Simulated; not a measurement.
# C2Be4, PBE: a self-consistent calculation at fixed positions

Program: an electronic-structure code (development build), plane waves with its own PAW datasets. The cell is a crystal's, with a point defect. It was generated, and needn't be a real material.

## Input

Lengths are in Å, energies in eV and positions fractional. Keys for the starting density, mixing and convergence are left out.

```yaml
crystal:
  lattice:
    - [-2.183046, 0.025283, 2.171607]
    - [2.10592, -0.093226, 2.094481]
    - [-0.118509, 4.243305, -0.067943]
  atoms:
    - { symbol: C, position: [0.009933, 0.507722, 0.260733] }
    - { symbol: Be, position: [0.497946, 0.013871, 0.763817] }
    - { symbol: Be, position: [0.997358, 0.503317, 0.754915] }
    - { symbol: Be, position: [0.503124, 0.991706, 0.263873] }
    - { symbol: C, position: [0.99802, 0.974289, 0.004798] }
    - { symbol: Be, position: [0.47751, 0.497803, 0.500107] }
kpoints:
  mp_grid: { grid: [6, 6, 4], shift: [0.0, 0.5, 0.0] }
magnetization:
  spin_polarized: false
scf:
  occupations: { method: fermi_dirac }
  lower_state_search: "off"
hamiltonian:
  pseudopotentials: { kind: paw }
  xc: pbe
basis:
  ecutwfc: 420
```

## Result

- Free energy: -867.1750 eV per cell, -144.5292 eV per atom (its zero depends on the PAW datasets)
- Energy extrapolated to zero smearing: -867.1607 eV per cell
- Valence electrons: 16
- k-points at the start of the run: 72
- Spin: not polarised

Electrons near each atom are the smooth valence density's integral over a sphere (radii in Å: C 1.06, Be 1.31). The spheres may overlap, only waves up to 11 Å⁻¹ are summed, and the values aren't ionic charges.

| Atom | Electrons |
|---|---|
| C 1 | 3.83 |
| Be 2 | 3.28 |
| Be 3 | 3.16 |
| Be 4 | 3.09 |
| C 5 | 4.10 |
| Be 6 | 3.74 |

Long-wave Fourier components of the smooth valence density, as its integral over the cell times exp(-iG·r), in electrons:

| h k l | d, Å | Re | Im |
|---|---|---|---|
| 0 0 1 | 4.237 | 1.55 | -1.81 |
| 1 0 0 | 3.079 | 3.10 | -0.24 |
| 0 1 0 | 2.966 | -0.03 | 0.49 |
| 1 0 1 | 2.510 | 2.21 | -1.47 |
| 0 1 -1 | 2.504 | 2.36 | -1.16 |
| 1 0 -1 | 2.471 | 2.31 | 1.68 |
| 0 1 1 | 2.361 | 2.31 | 1.72 |
| 1 -1 0 | 2.141 | -0.21 | -0.20 |
| 1 1 0 | 2.131 | -0.20 | 0.50 |
| 0 0 2 | 2.118 | -0.15 | 0.32 |
| 1 -1 1 | 1.956 | 1.23 | 0.83 |
| 1 1 -1 | 1.930 | 1.03 | -0.82 |
| 1 1 1 | 1.879 | 1.18 | 1.14 |
| 1 -1 -1 | 1.869 | 1.03 | -1.15 |

This state isn't known to be the ground state.
